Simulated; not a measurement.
# Ba2O6ZnW, PBEsol: a self-consistent calculation at fixed positions

Program: an electronic-structure code (development build), plane waves with its own PAW datasets. The cell is a known structure type with other elements put in, at an estimated volume. It was generated, and needn't be a real material.

## Input

Lengths are in Å, energies in eV and positions fractional. Keys for the starting density, mixing and convergence are left out.

```yaml
crystal:
  lattice:
    - [0.0, 4.093514, 4.093514]
    - [4.093514, 0.0, 4.093514]
    - [4.093514, 4.093514, 0.0]
  atoms:
    - { symbol: Ba, position: [0.25, 0.25, 0.25] }
    - { symbol: Ba, position: [0.75, 0.75, 0.75] }
    - { symbol: O, position: [0.75, 0.25, 0.25] }
    - { symbol: O, position: [0.25, 0.75, 0.25] }
    - { symbol: O, position: [0.25, 0.75, 0.75] }
    - { symbol: O, position: [0.75, 0.25, 0.75] }
    - { symbol: O, position: [0.25, 0.25, 0.75] }
    - { symbol: O, position: [0.75, 0.75, 0.25] }
    - { symbol: Zn, position: [0.0, 0.0, 0.0] }
    - { symbol: W, position: [0.5, 0.5, 0.5] }
kpoints:
  mp_grid: { grid: [4, 4, 4], shift: [0.0, 0.0, 0.0] }
magnetization:
  spin_polarized: false
scf:
  occupations: { method: fermi_dirac }
  lower_state_search: "off"
hamiltonian:
  pseudopotentials: { kind: paw }
  xc: pbesol
basis:
  ecutwfc: 420
```

## Result

- Free energy: -28636.5942 eV per cell, -2863.6594 eV per atom (its zero depends on the PAW datasets)
- Energy extrapolated to zero smearing: -28636.5942 eV per cell
- Valence electrons: 82
- k-points at the start of the run: 8
- Spin: not polarised

Electrons near each atom are the smooth valence density's integral over a sphere (radii in Å: Ba 1.40, O 0.95, Zn 1.40, W 1.40). The spheres may overlap, only waves up to 11 Å⁻¹ are summed, and the values aren't ionic charges.

| Atom | Electrons |
|---|---|
| Ba 1 | 7.38 |
| Ba 2 | 7.38 |
| O 3 | 5.64 |
| O 4 | 5.64 |
| O 5 | 5.64 |
| O 6 | 5.64 |
| O 7 | 5.64 |
| O 8 | 5.64 |
| Zn 9 | 11.85 |
| W 10 | 12.60 |

Long-wave Fourier components of the smooth valence density, as its integral over the cell times exp(-iG·r), in electrons:

| h k l | d, Å | Re | Im |
|---|---|---|---|
| 0 0 1 | 4.727 | -0.14 | 0.00 |
| 0 1 0 | 4.727 | -0.14 | 0.00 |
| 1 0 0 | 4.727 | -0.14 | 0.00 |
| 1 1 1 | 4.727 | -0.14 | 0.00 |
| 0 1 1 | 4.093 | 18.6 | 0.00 |
| 1 0 1 | 4.093 | 18.6 | 0.00 |
| 1 1 0 | 4.093 | 18.6 | 0.00 |
| 0 1 -1 | 2.895 | 12.7 | 0.00 |
| 1 0 -1 | 2.895 | 12.7 | 0.00 |
| 1 1 2 | 2.895 | 12.7 | 0.00 |
| 1 2 1 | 2.895 | 12.7 | 0.00 |
| 1 -1 0 | 2.895 | 12.7 | 0.00 |
| 2 1 1 | 2.895 | 12.7 | 0.00 |
| 0 1 2 | 2.469 | 1.98 | 0.00 |

This state isn't known to be the ground state.
